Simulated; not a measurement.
# SmCo3B2, PBE: a self-consistent calculation at fixed positions

Program: an electronic-structure code (development build), plane waves with its own PAW datasets. The cell is a known structure type with other elements put in, at an estimated volume. It was generated, and needn't be a real material.

## Input

Lengths are in Å, energies in eV and positions fractional. Keys for the starting density, mixing and convergence are left out.

```yaml
crystal:
  lattice:
    - [2.60405, 4.510343, 0.0]
    - [-2.60405, 4.510343, 0.0]
    - [0.0, 0.0, 3.090215]
  atoms:
    - { symbol: Sm, position: [0.0, 0.0, 0.0] }
    - { symbol: Co, position: [0.5, 0.5, 0.5] }
    - { symbol: Co, position: [0.5, 0.0, 0.5] }
    - { symbol: Co, position: [0.0, 0.5, 0.5] }
    - { symbol: B, position: [0.3333, 0.3334, 0.0] }
    - { symbol: B, position: [0.6666, 0.6667, 0.0] }
kpoints:
  mp_grid: { grid: [4, 4, 6], shift: [0.0, 0.0, 0.5] }
magnetization:
  spin_polarized: false
scf:
  occupations: { method: fermi_dirac }
  lower_state_search: "off"
hamiltonian:
  pseudopotentials: { kind: paw }
  xc: pbe
basis:
  ecutwfc: 420
```

## Result

- Free energy: -23932.7979 eV per cell, -3988.7997 eV per atom (its zero depends on the PAW datasets)
- Energy extrapolated to zero smearing: -23932.3973 eV per cell
- Valence electrons: 73
- k-points at the start of the run: 21
- Spin: not polarised

Electrons near each atom are the smooth valence density's integral over a sphere (radii in Å: Sm 1.40, Co 1.39, B 1.15). The spheres may overlap, only waves up to 11 Å⁻¹ are summed, and the values aren't ionic charges.

| Atom | Electrons |
|---|---|
| Sm 1 | 13.90 |
| Co 2 | 17.09 |
| Co 3 | 17.09 |
| Co 4 | 17.09 |
| B 5 | 2.82 |
| B 6 | 2.82 |

Long-wave Fourier components of the smooth valence density, as its integral over the cell times exp(-iG·r), in electrons:

| h k l | d, Å | Re | Im |
|---|---|---|---|
| 0 1 0 | 4.510 | -5.07 | 0.00 |
| 1 0 0 | 4.510 | -5.07 | 0.00 |
| 1 1 0 | 4.510 | -5.07 | 0.00 |
| 0 0 1 | 3.090 | -26.6 | 0.00 |
| 1 -1 0 | 2.604 | -2.26 | 0.00 |
| 1 2 0 | 2.604 | -2.26 | 0.00 |
| 2 1 0 | 2.604 | -2.26 | 0.00 |
| 0 1 1 | 2.549 | 17.7 | 0.00 |
| 0 1 -1 | 2.549 | 17.7 | 0.00 |
| 1 0 1 | 2.549 | 17.7 | 0.00 |
| 1 0 -1 | 2.549 | 17.7 | 0.00 |
| 1 1 1 | 2.549 | 17.7 | 0.00 |
| 1 1 -1 | 2.549 | 17.7 | 0.00 |
| 0 2 0 | 2.255 | 36.9 | 0.00 |

This state isn't known to be the ground state.
